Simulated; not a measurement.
# S2ZnN2, a composed functional: a self-consistent calculation at fixed positions

Program: an electronic-structure code (development build), plane waves with its own PAW datasets. The cell is a known structure type with other elements put in, then strained and with its atoms displaced. It was generated, and needn't be a real material.

## Input

Lengths are in Å, energies in eV and positions fractional. Keys for the starting density, mixing and convergence are left out.

```yaml
crystal:
  lattice:
    - [0.03074, 3.678858, -0.060885]
    - [3.55786, 0.03074, 0.051393]
    - [1.713503, 1.950518, -5.657604]
  atoms:
    - { symbol: S, position: [0.414295, 0.338465, 0.294] }
    - { symbol: S, position: [0.69018, 0.692472, 0.663812] }
    - { symbol: Zn, position: [0.048668, 0.029265, 0.97631] }
    - { symbol: "N", position: [0.092219, 0.174809, 0.705476] }
    - { symbol: "N", position: [0.842031, 0.869484, 0.268227] }
kpoints:
  mp_grid: { grid: [4, 4, 2], shift: [0, 0, 0] }
magnetization:
  spin_polarized: false
scf:
  occupations: { method: methfessel_paxton, width: 0.0184 }
hamiltonian:
  pseudopotentials: { kind: paw }
  xc:
    exchange: pbe
    correlation: pbe
    exx: { coeff: 0.17, omega: 0.143 }
basis:
  ecutwfc: 420
```

## Result

The hybrid ran on the mesh above. Its free energy and density were then corrected to a 5×5×3 mesh, by adding the change that a PBE run showed between the two meshes.

- Free energy: -5880.0425 eV per cell, -1176.0085 eV per atom (its zero depends on the PAW datasets)
- Valence electrons: 34
- k-points at the start of the run: 20
- Spin: not polarised

Electrons near each atom are the smooth valence density's integral over a sphere (radii in Å: S 1.32, Zn 1.40, N 1.02). The spheres may overlap, only waves up to 11 Å⁻¹ are summed, and the values aren't ionic charges.

| Atom | Electrons |
|---|---|
| S 1 | 4.87 |
| S 2 | 4.86 |
| Zn 3 | 12.94 |
| N 4 | 4.74 |
| N 5 | 4.66 |

Long-wave Fourier components of the smooth valence density, as its integral over the cell times exp(-iG·r), in electrons:

| h k l | d, Å | Re | Im |
|---|---|---|---|
| 0 0 1 | 5.649 | 5.03 | 0.95 |
| 1 0 1 | 3.532 | 10.1 | 0.35 |
| 1 0 0 | 3.462 | 9.82 | -0.40 |
| 0 1 0 | 3.421 | 10.2 | -2.00 |
| 0 1 1 | 3.364 | 9.95 | -0.69 |
| 0 0 2 | 2.824 | -0.93 | 0.57 |
| 1 0 2 | 2.676 | 6.61 | -2.27 |
| 0 1 -1 | 2.624 | 5.75 | -2.21 |
| 1 0 -1 | 2.587 | 5.23 | -5.48 |
| 1 1 1 | 2.579 | 16.3 | -2.72 |
| 0 1 2 | 2.549 | 6.08 | 1.30 |
| 1 -1 0 | 2.534 | 16.1 | 0.19 |
| 1 -1 1 | 2.351 | 3.85 | -0.44 |
| 1 1 2 | 2.349 | 4.99 | -1.41 |

This state isn't known to be the ground state.
